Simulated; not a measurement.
# Pd3Eu, PBE: a self-consistent calculation at fixed positions

Program: an electronic-structure code (development build), plane waves with its own PAW datasets. The cell is a known structure type with other elements put in, then strained and with its atoms displaced. It was generated, and needn't be a real material.

## Input

Lengths are in Å, energies in eV and positions fractional. Keys for the starting density, mixing and convergence are left out.

```yaml
crystal:
  lattice:
    - [4.236816, 0.066433, 0.000963]
    - [0.066433, 4.30555, 0.043996]
    - [0.000963, 0.043996, 4.424443]
  atoms:
    - { symbol: Pd, position: [0.022888, 0.451671, 0.511906] }
    - { symbol: Pd, position: [0.507523, 0.143281, 0.479005] }
    - { symbol: Pd, position: [0.498666, 0.461784, 0.958281] }
    - { symbol: Eu, position: [0.011179, 0.938549, 0.974432] }
kpoints:
  mp_grid: { grid: [4, 4, 4], shift: [0.0, 0.0, 0.0] }
magnetization:
  spin_polarized: false
scf:
  occupations: { method: fermi_dirac }
  lower_state_search: "off"
hamiltonian:
  pseudopotentials: { kind: paw }
  xc: pbe
basis:
  ecutwfc: 420
```

## Result

- Free energy: -29679.9495 eV per cell, -7419.9874 eV per atom (its zero depends on the PAW datasets)
- Energy extrapolated to zero smearing: -29679.4827 eV per cell
- Valence electrons: 71
- k-points at the start of the run: 36
- Spin: not polarised

Electrons near each atom are the smooth valence density's integral over a sphere (radii in Å: Pd 1.40, Eu 1.40). The spheres may overlap, only waves up to 11 Å⁻¹ are summed, and the values aren't ionic charges.

| Atom | Electrons |
|---|---|
| Pd 1 | 17.34 |
| Pd 2 | 17.40 |
| Pd 3 | 17.29 |
| Eu 4 | 14.74 |

Long-wave Fourier components of the smooth valence density, as the integral over the cell of the density times exp(-iG·r), in electrons:

| h k l | d, Å | Re | Im |
|---|---|---|---|
| 0 0 1 | 4.424 | -2.54 | 4.98 |
| 0 1 0 | 4.303 | -7.36 | -14.4 |
| 1 0 0 | 4.235 | -2.24 | -2.36 |
| 0 1 1 | 3.116 | 1.00 | 10.4 |
| 1 1 0 | 3.067 | 2.17 | 13.7 |
| 1 0 -1 | 3.059 | -2.10 | -0.59 |
| 1 0 1 | 3.059 | -1.42 | 1.30 |
| 0 1 -1 | 3.054 | 2.60 | 16.9 |
| 1 -1 0 | 2.973 | 1.75 | -10.5 |
| 1 1 1 | 2.537 | 32.7 | 2.20 |
| 1 1 -1 | 2.503 | 31.9 | -5.24 |
| 1 -1 -1 | 2.483 | 31.4 | -6.32 |
| 1 -1 1 | 2.452 | 30.7 | 1.20 |
| 0 0 2 | 2.212 | 30.6 | 7.39 |

This state isn't known to be the ground state. Spin polarisation was switched off, and a magnetic state may lie much lower.
